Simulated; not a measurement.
# Bi4Ca2C4O16, a composed functional: a self-consistent calculation at fixed positions

Program: an electronic-structure code (development build), plane waves with its own PAW datasets. The cell is disordered. It was generated, and needn't be a real material.

## Input

Lengths are in Å, energies in eV and positions fractional. Keys for the starting density, mixing and convergence are left out.

```yaml
crystal:
  lattice:
    - [6.677576, -0.987016, -0.79587]
    - [0.45509, 6.640574, -0.78781]
    - [-0.365441, -0.669599, 7.669681]
  atoms:
    - { symbol: Bi, position: [0.989118, 0.020587, 0.74305] }
    - { symbol: Bi, position: [0.85032, 0.780265, 0.079486] }
    - { symbol: Bi, position: [0.117361, 0.208113, 0.267651] }
    - { symbol: Bi, position: [0.180493, 0.744624, 0.455693] }
    - { symbol: Ca, position: [0.450727, 0.513287, 0.179026] }
    - { symbol: Ca, position: [0.766892, 0.436196, 0.728999] }
    - { symbol: C, position: [0.571995, 0.886099, 0.848546] }
    - { symbol: C, position: [0.360067, 0.025597, 0.715849] }
    - { symbol: C, position: [0.762495, 0.234077, 0.007502] }
    - { symbol: C, position: [0.731218, 0.277223, 0.300105] }
    - { symbol: O, position: [0.771833, 0.006659, 0.329259] }
    - { symbol: O, position: [0.348121, 0.129075, 0.97387] }
    - { symbol: O, position: [0.061363, 0.366901, 0.994668] }
    - { symbol: O, position: [0.925688, 0.204737, 0.499063] }
    - { symbol: O, position: [0.571535, 0.918937, 0.587172] }
    - { symbol: O, position: [0.486209, 0.618293, 0.879913] }
    - { symbol: O, position: [0.852682, 0.556049, 0.441781] }
    - { symbol: O, position: [0.117395, 0.435376, 0.600479] }
    - { symbol: O, position: [0.435123, 0.313439, 0.837202] }
    - { symbol: O, position: [0.712609, 0.780785, 0.416783] }
    - { symbol: O, position: [0.888564, 0.469484, 0.201049] }
    - { symbol: O, position: [0.408136, 0.007847, 0.37645] }
    - { symbol: O, position: [0.162293, 0.9319, 0.017549] }
    - { symbol: O, position: [0.223692, 0.488742, 0.852505] }
    - { symbol: O, position: [0.499557, 0.291354, 0.430771] }
    - { symbol: O, position: [0.310833, 0.240733, 0.579316] }
kpoints:
  mp_grid: { grid: [3, 3, 3], shift: [0.0, 0.0, 0.0] }
magnetization:
  spin_polarized: false
scf:
  occupations: { method: fermi_dirac }
  lower_state_search: "off"
hamiltonian:
  pseudopotentials: { kind: paw }
  xc:
    exchange: { pbe: { weight: 1.0, kappa: 0.633, mu: 0.2391 } }
    correlation: { pbe: { weight: 1.0, beta: 0.0569 } }
basis:
  ecutwfc: 420
```

## Result

- Free energy: -63392.3931 eV per cell, -2438.1690 eV per atom (its zero depends on the PAW datasets)
- Energy extrapolated to zero smearing: -63392.1627 eV per cell
- Valence electrons: 192
- k-points at the start of the run: 14
- Spin: not polarised

Electrons near each atom are the smooth valence density's integral over a sphere (radii in Å: Bi 1.40, Ca 1.40, C 1.06, O 0.95). The spheres may overlap, only waves up to 11 Å⁻¹ are summed, and the values aren't ionic charges.

| Atom | Electrons |
|---|---|
| Bi 1 | 12.60 |
| Bi 2 | 12.68 |
| Bi 3 | 12.61 |
| Bi 4 | 12.70 |
| Ca 5 | 8.36 |
| Ca 6 | 8.37 |
| C 7 | 3.12 |
| C 8 | 3.26 |
| C 9 | 3.11 |
| C 10 | 3.17 |
| O 11 | 5.43 |
| O 12 | 5.34 |
| O 13 | 5.40 |
| O 14 | 5.48 |
| O 15 | 5.33 |
| O 16 | 5.40 |
| O 17 | 5.42 |
| O 18 | 5.35 |
| O 19 | 5.34 |
| O 20 | 5.34 |
| O 21 | 5.47 |
| O 22 | 5.35 |
| O 23 | 5.45 |
| O 24 | 5.27 |
| O 25 | 5.37 |
| O 26 | 5.35 |

Long-wave Fourier components of the smooth valence density, as its integral over the cell times exp(-iG·r), in electrons:

| h k l | d, Å | Re | Im |
|---|---|---|---|
| 0 0 1 | 7.435 | -9.74 | -5.09 |
| 1 0 0 | 6.687 | 16.1 | -5.12 |
| 0 1 0 | 6.527 | 2.62 | -14.2 |
| 0 1 -1 | 5.543 | -10.2 | -0.51 |
| 1 0 -1 | 5.446 | -8.33 | 7.08 |
| 1 -1 0 | 4.917 | 16.1 | -1.16 |
| 1 0 1 | 4.604 | 7.35 | -7.14 |
| 1 1 0 | 4.458 | -10.9 | -4.86 |
| 0 1 1 | 4.447 | -3.01 | 3.40 |
| 1 1 -1 | 4.358 | 4.55 | -5.98 |
| 1 -1 1 | 4.182 | 17.3 | -1.45 |
| 1 -1 -1 | 4.025 | 20.8 | -1.15 |
| 0 0 2 | 3.718 | 6.60 | 13.2 |
| 0 1 -2 | 3.585 | 1.25 | 12.4 |

This state isn't known to be the ground state.
